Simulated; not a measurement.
# HoZn2, a composed functional +U: a self-consistent calculation at fixed positions

Program: an electronic-structure code (development build), plane waves with its own PAW datasets. The cell is a known structure type with other elements put in, at an estimated volume. It was generated, and needn't be a real material.

## Input

Lengths are in Å, energies in eV and positions fractional. Keys for the starting density, mixing and convergence are left out.

```yaml
crystal:
  lattice:
    - [2.207696, 3.823838, 0.0]
    - [-2.207696, 3.823838, 0.0]
    - [0.0, 0.0, 3.105627]
  atoms:
    - { symbol: Ho, position: [0.0, 0.0, 0.0] }
    - { symbol: Zn, position: [0.3333, 0.3334, 0.5] }
    - { symbol: Zn, position: [0.6666, 0.6667, 0.5] }
kpoints:
  mp_grid: { grid: [5, 5, 6], shift: [0.0, 0.0, 0.0] }
magnetization:
  spin_polarized: false
scf:
  occupations: { method: fermi_dirac, width: 0.0534 }
hamiltonian:
  pseudopotentials: { kind: paw }
  xc:
    exchange: { pbe: { weight: 1.0, kappa: 1.237, mu: 0.2322 } }
    correlation: lyp
  hubbard:
    projectors: all-electron-ortho-atomic
    sites: [{ species: Ho, l: f, u_eff: 3.5 }]
basis:
  ecutwfc: 420
```

## Result

- Free energy: -17989.0117 eV per cell, -5996.3372 eV per atom (its zero depends on the PAW datasets)
- Energy extrapolated to zero smearing: -17988.9837 eV per cell
- Valence electrons: 45
- k-points at the start of the run: 76 (the crystal's symmetry wasn't imposed)
- Spin: not polarised

Electrons near each atom are the smooth valence density's integral over a sphere (radii in Å: Ho 1.40, Zn 1.40). The spheres may overlap, only waves up to 11 Å⁻¹ are summed, and the values aren't ionic charges.

| Atom | Electrons |
|---|---|
| Ho 1 | 19.05 |
| Zn 2 | 11.48 |
| Zn 3 | 11.48 |

Eigenvalues of the Hubbard occupation matrices (for one spin):

- Ho 1 4f: 0.01 0.30 0.99 0.99 1.00 1.00 1.00

Long-wave Fourier components of the smooth valence density, as the integral over the cell of the density times exp(-iG·r), in electrons:

| h k l | d, Å | Re | Im |
|---|---|---|---|
| 0 1 0 | 3.824 | 6.13 | 0.00 |
| 1 0 0 | 3.824 | 6.12 | 0.00 |
| 1 1 0 | 3.824 | 6.13 | 0.00 |
| 0 0 1 | 3.106 | -3.43 | 0.00 |
| 0 1 1 | 2.411 | 18.8 | 0.00 |
| 0 1 -1 | 2.411 | 18.8 | 0.00 |
| 1 0 1 | 2.411 | 18.8 | 0.00 |
| 1 0 -1 | 2.411 | 18.8 | 0.00 |
| 1 1 1 | 2.411 | 18.8 | 0.00 |
| 1 1 -1 | 2.411 | 18.8 | 0.00 |
| 1 -1 0 | 2.208 | 24.1 | 0.01 |
| 1 2 0 | 2.208 | 24.1 | 0.00 |
| 2 1 0 | 2.208 | 24.1 | 0.00 |
| 0 2 0 | 1.912 | 2.85 | 0.00 |

This state isn't known to be the ground state. Spin polarisation was switched off, and a magnetic state may lie much lower.
